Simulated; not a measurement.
# K2F2, B3LYP: a self-consistent calculation at fixed positions

Program: an electronic-structure code (development build), plane waves with its own PAW datasets. The cell is strained, with displaced atoms. It was generated, and needn't be a real material.

## Input

Lengths are in Å, energies in eV and positions fractional. Keys for the starting density, mixing and convergence are left out.

```yaml
crystal:
  lattice:
    - [-2.807076, 5.527867, 2.885111]
    - [2.528454, -0.027463, 2.661415]
    - [2.613858, 2.723758, -0.112867]
  atoms:
    - { symbol: K, position: [0.997046, 0.997494, 0.998162] }
    - { symbol: K, position: [0.509468, 0.521035, 0.978313] }
    - { symbol: F, position: [0.255184, 0.752407, 0.496251] }
    - { symbol: F, position: [0.755247, 0.245365, 0.492729] }
kpoints:
  mp_grid: { grid: [2, 3, 4], shift: [0, 0, 0] }
magnetization:
  spin_polarized: false
scf:
  occupations: { method: cold, width: 0.0153 }
hamiltonian:
  pseudopotentials: { kind: paw }
  xc: b3lyp
basis:
  ecutwfc: 420
```

## Result

The hybrid ran on the mesh above. Its free energy and density were then corrected to a 3×6×6 mesh, by adding the change that a BLYP run showed between the two meshes.

- Free energy: -4715.2490 eV per cell, -1178.8123 eV per atom (its zero depends on the PAW datasets)
- Valence electrons: 32
- k-points at the start of the run: 14
- Spin: not polarised

Electrons near each atom are the smooth valence density's integral over a sphere (radii in Å: K 1.40, F 0.96). The spheres may overlap, only waves up to 11 Å⁻¹ are summed, and the values aren't ionic charges.

| Atom | Electrons |
|---|---|
| K 1 | 7.85 |
| K 2 | 7.85 |
| F 3 | 6.71 |
| F 4 | 6.71 |

Long-wave Fourier components of the smooth valence density, as its integral over the cell times exp(-iG·r), in electrons:

| h k l | d, Å | Re | Im |
|---|---|---|---|
| 1 0 0 | 6.496 | 0.01 | 0.58 |
| 1 0 1 | 3.314 | 0.14 | -0.26 |
| 0 1 0 | 3.251 | 0.31 | 0.80 |
| 2 0 0 | 3.248 | -0.88 | 0.32 |
| 0 0 1 | 3.205 | -0.94 | 0.39 |
| 0 1 1 | 3.118 | -0.38 | 0.11 |
| 1 -1 0 | 3.072 | -1.00 | 0.84 |
| 1 1 1 | 3.030 | -1.03 | -0.15 |
| 1 1 0 | 2.767 | 20.0 | -1.01 |
| 2 0 1 | 2.750 | 20.0 | -0.02 |
| 1 -1 -1 | 2.634 | 19.2 | -1.09 |
| 1 0 -1 | 2.573 | -0.03 | 0.88 |
| 2 1 1 | 2.481 | 0.34 | 0.74 |
| 2 -1 0 | 2.464 | -0.22 | 0.05 |

This state isn't known to be the ground state.
